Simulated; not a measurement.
# Sc6Os2C8, LDA: a self-consistent calculation at fixed positions

Program: an electronic-structure code (development build), plane waves with its own PAW datasets. The cell is a slab in vacuum. It was generated, and needn't be a real material.

## Input

Lengths are in Å, energies in eV and positions fractional. Keys for the starting density, mixing and convergence are left out.

```yaml
crystal:
  lattice:
    - [6.72444, 0.0, 0.0]
    - [1.459743, -4.196256, 0.0]
    - [0.0, 0.0, 14.468998]
  atoms:
    - { symbol: Sc, position: [0.013003, 0.502917, 0.015599] }
    - { symbol: Sc, position: [0.155893, 0.418738, 0.241378] }
    - { symbol: Sc, position: [0.62796, 0.676419, 0.416006] }
    - { symbol: Sc, position: [0.656322, 0.170887, 0.062295] }
    - { symbol: Sc, position: [0.511258, 0.742133, 0.197311] }
    - { symbol: Sc, position: [0.796281, 0.109459, 0.287416] }
    - { symbol: Os, position: [0.219834, 0.89786, 0.346829] }
    - { symbol: Os, position: [0.101074, 0.950496, 0.134717] }
    - { symbol: C, position: [0.439828, 0.460059, 0.323613] }
    - { symbol: C, position: [0.844963, 0.729584, 0.153442] }
    - { symbol: C, position: [0.862812, 0.410309, 0.167634] }
    - { symbol: C, position: [0.46915, 0.098018, 0.316017] }
    - { symbol: C, position: [0.968501, 0.672833, 0.371629] }
    - { symbol: C, position: [0.318831, 0.495832, 0.103975] }
    - { symbol: C, position: [0.321071, 0.167983, 0.106686] }
    - { symbol: C, position: [0.971747, 0.344122, 0.381629] }
kpoints:
  mp_grid: { grid: [3, 4, 1], shift: [0.5, 0.0, 0.0] }
magnetization:
  spin_polarized: false
scf:
  occupations: { method: fermi_dirac }
  lower_state_search: "off"
hamiltonian:
  pseudopotentials: { kind: paw }
  xc: lda
basis:
  ecutwfc: 420
```

## Result

- Free energy: -36713.7312 eV per cell, -2294.6082 eV per atom (its zero depends on the PAW datasets)
- Energy extrapolated to zero smearing: -36713.5775 eV per cell
- Valence electrons: 130
- k-points at the start of the run: 7
- Spin: not polarised

Electrons near each atom are the smooth valence density's integral over a sphere (radii in Å: Sc 1.40, Os 1.40, C 1.06). The spheres may overlap, only waves up to 11 Å⁻¹ are summed, and the values aren't ionic charges.

| Atom | Electrons |
|---|---|
| Sc 1 | 9.59 |
| Sc 2 | 10.26 |
| Sc 3 | 9.74 |
| Sc 4 | 9.65 |
| Sc 5 | 10.03 |
| Sc 6 | 10.02 |
| Os 7 | 15.11 |
| Os 8 | 15.22 |
| C 9 | 4.00 |
| C 10 | 4.16 |
| C 11 | 4.20 |
| C 12 | 3.95 |
| C 13 | 3.95 |
| C 14 | 4.10 |
| C 15 | 4.13 |
| C 16 | 3.96 |

Long-wave Fourier components of the smooth valence density, as its integral over the cell times exp(-iG·r), in electrons:

| h k l | d, Å | Re | Im |
|---|---|---|---|
| 0 0 1 | 14.469 | 15.7 | -90.2 |
| 0 0 2 | 7.234 | -17.7 | -4.50 |
| 1 0 0 | 6.351 | 11.6 | -7.85 |
| 1 0 1 | 5.816 | 0.56 | -6.87 |
| 1 0 -1 | 5.816 | 19.2 | 4.26 |
| 0 0 3 | 4.823 | 12.2 | -19.9 |
| 1 0 2 | 4.773 | 0.34 | 4.25 |
| 1 0 -2 | 4.773 | 3.19 | 13.9 |
| 0 1 0 | 4.196 | 4.09 | 6.38 |
| 1 1 0 | 4.191 | 4.20 | -7.85 |
| 0 1 1 | 4.030 | 4.15 | -17.8 |
| 0 1 -1 | 4.030 | -6.60 | -2.73 |
| 1 1 1 | 4.026 | -9.59 | 4.90 |
| 1 1 -1 | 4.026 | 4.74 | 19.8 |

This state isn't known to be the ground state.
